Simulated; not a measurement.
# Cu3VSe4, r2SCAN0: a self-consistent calculation at fixed positions

Program: an electronic-structure code (development build), plane waves with its own PAW datasets. The cell is strained, with displaced atoms. It was generated, and needn't be a real material.

## Input

Lengths are in Å, energies in eV and positions fractional. Keys for the starting density, mixing and convergence are left out.

```yaml
crystal:
  lattice:
    - [5.632085, -0.026278, -0.083326]
    - [-0.026278, 5.767046, -0.004879]
    - [-0.083326, -0.004879, 5.562612]
  atoms:
    - { symbol: Cu, position: [0.968384, 0.537076, 0.533795] }
    - { symbol: Cu, position: [0.526543, 0.991999, 0.460761] }
    - { symbol: Cu, position: [0.463728, 0.481469, 0.965492] }
    - { symbol: V, position: [0.501464, 0.478028, 0.54594] }
    - { symbol: Se, position: [0.252968, 0.248995, 0.264914] }
    - { symbol: Se, position: [0.286269, 0.757815, 0.736285] }
    - { symbol: Se, position: [0.773415, 0.737802, 0.246484] }
    - { symbol: Se, position: [0.7437, 0.245325, 0.705537] }
kpoints:
  mp_grid: { grid: [2, 2, 2], shift: [0, 0, 0] }
magnetization:
  spin_polarized: false
scf:
  occupations: { method: fermi_dirac, width: 0.0393 }
hamiltonian:
  pseudopotentials: { kind: paw }
  xc: r2scan0
basis:
  ecutwfc: 500
```

## Result

The hybrid ran on the mesh above. Its free energy and density were then corrected to a 3×3×3 mesh, by adding the change that an r2SCAN run showed between the two meshes.

- Free energy: -44714.5935 eV per cell, -5589.3242 eV per atom (its zero depends on the PAW datasets)
- Valence electrons: 134
- k-points at the start of the run: 8
- Spin: not polarised

Electrons near each atom are the smooth valence density's integral over a sphere (radii in Å: Cu 1.40, V 1.40, Se 1.40). The spheres may overlap, only waves up to 11 Å⁻¹ are summed, and the values aren't ionic charges.

| Atom | Electrons |
|---|---|
| Cu 1 | 18.79 |
| Cu 2 | 18.75 |
| Cu 3 | 18.70 |
| V 4 | 12.61 |
| Se 5 | 15.06 |
| Se 6 | 15.25 |
| Se 7 | 15.06 |
| Se 8 | 15.43 |

Long-wave Fourier components of the smooth valence density, as its integral over the cell times exp(-iG·r), in electrons:

| h k l | d, Å | Re | Im |
|---|---|---|---|
| 0 1 0 | 5.767 | -27.9 | 1.35 |
| 1 0 0 | 5.630 | -30.1 | 2.71 |
| 0 0 1 | 5.561 | -33.6 | 5.68 |
| 1 -1 0 | 4.047 | -4.85 | -3.98 |
| 1 0 -1 | 4.017 | -6.42 | -6.42 |
| 1 1 0 | 4.010 | -7.85 | 7.63 |
| 0 1 -1 | 4.007 | -6.66 | 10.6 |
| 0 1 1 | 3.999 | -7.13 | -12.8 |
| 1 0 1 | 3.899 | -4.83 | -14.2 |
| 1 -1 -1 | 3.304 | 40.2 | 44.4 |
| 1 1 -1 | 3.288 | 29.5 | -49.4 |
| 1 -1 1 | 3.242 | 34.8 | -32.3 |
| 1 1 1 | 3.218 | 33.7 | 52.2 |
| 0 2 0 | 2.883 | 6.59 | -0.83 |

This state isn't known to be the ground state.
